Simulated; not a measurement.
# LuRu2Si2, r2SCAN: a self-consistent calculation at fixed positions

Program: an electronic-structure code (development build), plane waves with its own PAW datasets. The cell is strained, with displaced atoms. It was generated, and needn't be a real material.

## Input

Lengths are in Å, energies in eV and positions fractional. Keys for the starting density, mixing and convergence are left out.

```yaml
crystal:
  lattice:
    - [-0.17292, 4.080485, -0.036147]
    - [4.300148, -0.17292, -0.034781]
    - [2.103232, 1.994956, -4.815024]
  atoms:
    - { symbol: Lu, position: [0.980046, 0.983573, 0.011412] }
    - { symbol: Ru, position: [0.745894, 0.251893, 0.494312] }
    - { symbol: Ru, position: [0.283709, 0.74247, 0.473725] }
    - { symbol: Si, position: [0.293408, 0.266395, 0.404292] }
    - { symbol: Si, position: [0.757438, 0.748327, 0.545084] }
kpoints:
  mp_grid: { grid: [5, 5, 4], shift: [0.0, 0.0, 0.5] }
magnetization:
  spin_polarized: false
scf:
  occupations: { method: fermi_dirac, width: 0.0278 }
  lower_state_search: "off"
hamiltonian:
  pseudopotentials: { kind: paw }
  xc: r2scan
basis:
  ecutwfc: 500
```

## Result

- Free energy: -27801.3591 eV per cell, -5560.2718 eV per atom (its zero depends on the PAW datasets)
- Energy extrapolated to zero smearing: -27801.3564 eV per cell
- Valence electrons: 65
- k-points at the start of the run: 50
- Spin: not polarised

Electrons near each atom are the smooth valence density's integral over a sphere (radii in Å: Lu 1.40, Ru 1.40, Si 1.40). The spheres may overlap, only waves up to 11 Å⁻¹ are summed, and the values aren't ionic charges.

| Atom | Electrons |
|---|---|
| Lu 1 | 22.83 |
| Ru 2 | 16.24 |
| Ru 3 | 16.25 |
| Si 4 | 5.10 |
| Si 5 | 5.34 |

Long-wave Fourier components of the smooth valence density, as its integral over the cell times exp(-iG·r), in electrons:

| h k l | d, Å | Re | Im |
|---|---|---|---|
| 0 0 1 | 4.779 | -9.36 | -4.85 |
| 0 1 1 | 3.938 | 20.4 | 0.70 |
| 0 1 0 | 3.887 | 18.5 | 2.03 |
| 1 0 1 | 3.770 | 19.3 | 1.01 |
| 1 0 0 | 3.720 | 15.9 | 2.74 |
| 1 -1 0 | 3.082 | 0.00 | 2.33 |
| 1 1 1 | 2.837 | -0.41 | 2.02 |
| 1 -1 1 | 2.592 | 31.0 | -0.97 |
| 1 -1 -1 | 2.588 | 30.3 | -1.66 |
| 0 1 2 | 2.579 | 13.9 | -0.96 |
| 0 1 -1 | 2.536 | 15.0 | 2.63 |
| 1 0 2 | 2.531 | 16.3 | -0.17 |
| 1 0 -1 | 2.486 | 18.1 | 2.26 |
| 1 1 2 | 2.466 | 29.9 | 3.24 |

This state isn't known to be the ground state.
